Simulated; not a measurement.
# Eu2In2Tl10, PBE: a self-consistent calculation at fixed positions

Program: an electronic-structure code (development build), plane waves with its own PAW datasets. The cell is a known structure type with other elements put in, then strained and with its atoms displaced. It was generated, and needn't be a real material.

## Input

Lengths are in Å, energies in eV and positions fractional. Keys for the starting density, mixing and convergence are left out.

```yaml
crystal:
  lattice:
    - [6.048922, 0.079834, 0.004973]
    - [-2.955323, 5.211842, 0.113473]
    - [-2.99147, 1.978441, 11.957222]
  atoms:
    - { symbol: Eu, position: [0.993958, 0.00625, 0.000447] }
    - { symbol: Eu, position: [0.499039, 0.508026, 0.506123] }
    - { symbol: In, position: [0.378865, 0.590584, 0.176117] }
    - { symbol: In, position: [0.604896, 0.38398, 0.826107] }
    - { symbol: Tl, position: [0.151533, 0.809032, 0.493965] }
    - { symbol: Tl, position: [0.835412, 0.165257, 0.494344] }
    - { symbol: Tl, position: [0.710137, 0.313878, 0.085782] }
    - { symbol: Tl, position: [0.296527, 0.685913, 0.908246] }
    - { symbol: Tl, position: [0.421623, 0.062125, 0.305683] }
    - { symbol: Tl, position: [0.945854, 0.058747, 0.317022] }
    - { symbol: Tl, position: [0.975612, 0.597672, 0.297368] }
    - { symbol: Tl, position: [0.068956, 0.434496, 0.711184] }
    - { symbol: Tl, position: [0.070662, 0.905905, 0.710455] }
    - { symbol: Tl, position: [0.581358, 0.941038, 0.707194] }
kpoints:
  mp_grid: { grid: [4, 4, 2], shift: [0.0, 0.0, 0.5] }
magnetization:
  spin_polarized: false
scf:
  occupations: { method: fermi_dirac }
  lower_state_search: "off"
hamiltonian:
  pseudopotentials: { kind: paw }
  xc: pbe
basis:
  ecutwfc: 420
```

## Result

- Free energy: -143153.2030 eV per cell, -10225.2288 eV per atom (its zero depends on the PAW datasets)
- Energy extrapolated to zero smearing: -143152.1956 eV per cell
- Valence electrons: 190
- k-points at the start of the run: 16
- Spin: not polarised

Electrons near each atom are the smooth valence density's integral over a sphere (radii in Å: Eu 1.40, In 1.40, Tl 1.40). The spheres may overlap, only waves up to 11 Å⁻¹ are summed, and the values aren't ionic charges.

| Atom | Electrons |
|---|---|
| Eu 1 | 14.65 |
| Eu 2 | 14.70 |
| In 3 | 11.34 |
| In 4 | 11.37 |
| Tl 5 | 11.54 |
| Tl 6 | 11.47 |
| Tl 7 | 11.29 |
| Tl 8 | 11.36 |
| Tl 9 | 11.47 |
| Tl 10 | 11.51 |
| Tl 11 | 11.47 |
| Tl 12 | 11.44 |
| Tl 13 | 11.45 |
| Tl 14 | 11.41 |

Long-wave Fourier components of the smooth valence density, as its integral over the cell times exp(-iG·r), in electrons:

| h k l | d, Å | Re | Im |
|---|---|---|---|
| 0 0 1 | 11.912 | -14.7 | 1.17 |
| 0 0 2 | 5.956 | -6.46 | 6.29 |
| 1 0 0 | 5.261 | 10.1 | -3.37 |
| 0 1 0 | 5.158 | 3.45 | 3.15 |
| 1 -1 -1 | 5.143 | 5.33 | 1.62 |
| 0 1 1 | 5.096 | -8.67 | -4.39 |
| 1 0 -1 | 5.050 | -4.07 | 3.19 |
| 1 -1 0 | 4.948 | -9.36 | 0.88 |
| 1 0 1 | 4.605 | -0.25 | -1.64 |
| 1 -1 -2 | 4.524 | 6.27 | 4.07 |
| 0 1 -1 | 4.439 | 1.51 | -1.68 |
| 0 1 2 | 4.322 | -0.62 | 2.76 |
| 1 0 -2 | 4.211 | -2.68 | 2.00 |
| 1 -1 1 | 4.153 | -0.56 | -1.24 |

This state isn't known to be the ground state.
